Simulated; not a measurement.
# Rb4P6, PBE: a self-consistent calculation at fixed positions

Program: an electronic-structure code (development build), plane waves with its own PAW datasets. The cell is strained, with displaced atoms. It was generated, and needn't be a real material.

## Input

Lengths are in Å, energies in eV and positions fractional. Keys for the starting density, mixing and convergence are left out.

```yaml
crystal:
  lattice:
    - [-4.986033, 0.047075, 4.855071]
    - [4.834821, -0.053389, 4.693269]
    - [-0.151826, 7.250039, 4.769044]
  atoms:
    - { symbol: Rb, position: [0.676476, 0.292132, 0.998292] }
    - { symbol: Rb, position: [0.318054, 0.705399, 0.998097] }
    - { symbol: Rb, position: [0.760335, 0.268485, 0.490944] }
    - { symbol: Rb, position: [0.252116, 0.76483, 0.485376] }
    - { symbol: P, position: [0.088631, 0.14679, 0.163405] }
    - { symbol: P, position: [0.285592, 0.276474, 0.832252] }
    - { symbol: P, position: [0.887067, 0.829547, 0.859419] }
    - { symbol: P, position: [0.745294, 0.691441, 0.122198] }
    - { symbol: P, position: [0.883041, 0.875112, 0.28223] }
    - { symbol: P, position: [0.161387, 0.180803, 0.704951] }
kpoints:
  mp_grid: { grid: [3, 3, 3], shift: [0.5, 0.5, 0.5] }
magnetization:
  spin_polarized: false
scf:
  occupations: { method: cold, width: 0.0101 }
  lower_state_search: "off"
hamiltonian:
  pseudopotentials: { kind: paw }
  xc: pbe
basis:
  ecutwfc: 420
```

## Result

- Free energy: -17605.5494 eV per cell, -1760.5549 eV per atom (its zero depends on the PAW datasets)
- Energy extrapolated to zero smearing: -17605.5494 eV per cell
- Valence electrons: 66
- k-points at the start of the run: 14
- Spin: not polarised

Electrons near each atom are the smooth valence density's integral over a sphere (radii in Å: Rb 1.40, P 1.39). The spheres may overlap, only waves up to 11 Å⁻¹ are summed, and the values aren't ionic charges.

| Atom | Electrons |
|---|---|
| Rb 1 | 7.46 |
| Rb 2 | 7.46 |
| Rb 3 | 7.46 |
| Rb 4 | 7.45 |
| P 5 | 4.80 |
| P 6 | 4.84 |
| P 7 | 4.80 |
| P 8 | 4.78 |
| P 9 | 4.71 |
| P 10 | 4.77 |

Long-wave Fourier components of the smooth valence density, as its integral over the cell times exp(-iG·r), in electrons:

| h k l | d, Å | Re | Im |
|---|---|---|---|
| 0 0 1 | 7.252 | 8.09 | -0.64 |
| 1 0 1 | 6.305 | 3.55 | -0.41 |
| 1 0 0 | 6.240 | 4.84 | -0.21 |
| 0 1 0 | 6.145 | 2.73 | -0.67 |
| 0 1 1 | 6.072 | 3.45 | 0.36 |
| 1 -1 0 | 4.908 | -2.34 | -2.03 |
| 1 1 1 | 4.772 | -5.52 | -1.86 |
| 1 -1 1 | 4.104 | 8.39 | 0.75 |
| 1 -1 -1 | 4.026 | 6.97 | -1.35 |
| 1 0 2 | 3.995 | -8.67 | 1.58 |
| 1 1 0 | 3.990 | 14.7 | -0.89 |
| 1 1 2 | 3.983 | 14.5 | 0.59 |
| 0 1 -1 | 3.957 | -7.95 | 2.20 |
| 1 0 -1 | 3.945 | -9.39 | 2.88 |

This state isn't known to be the ground state.
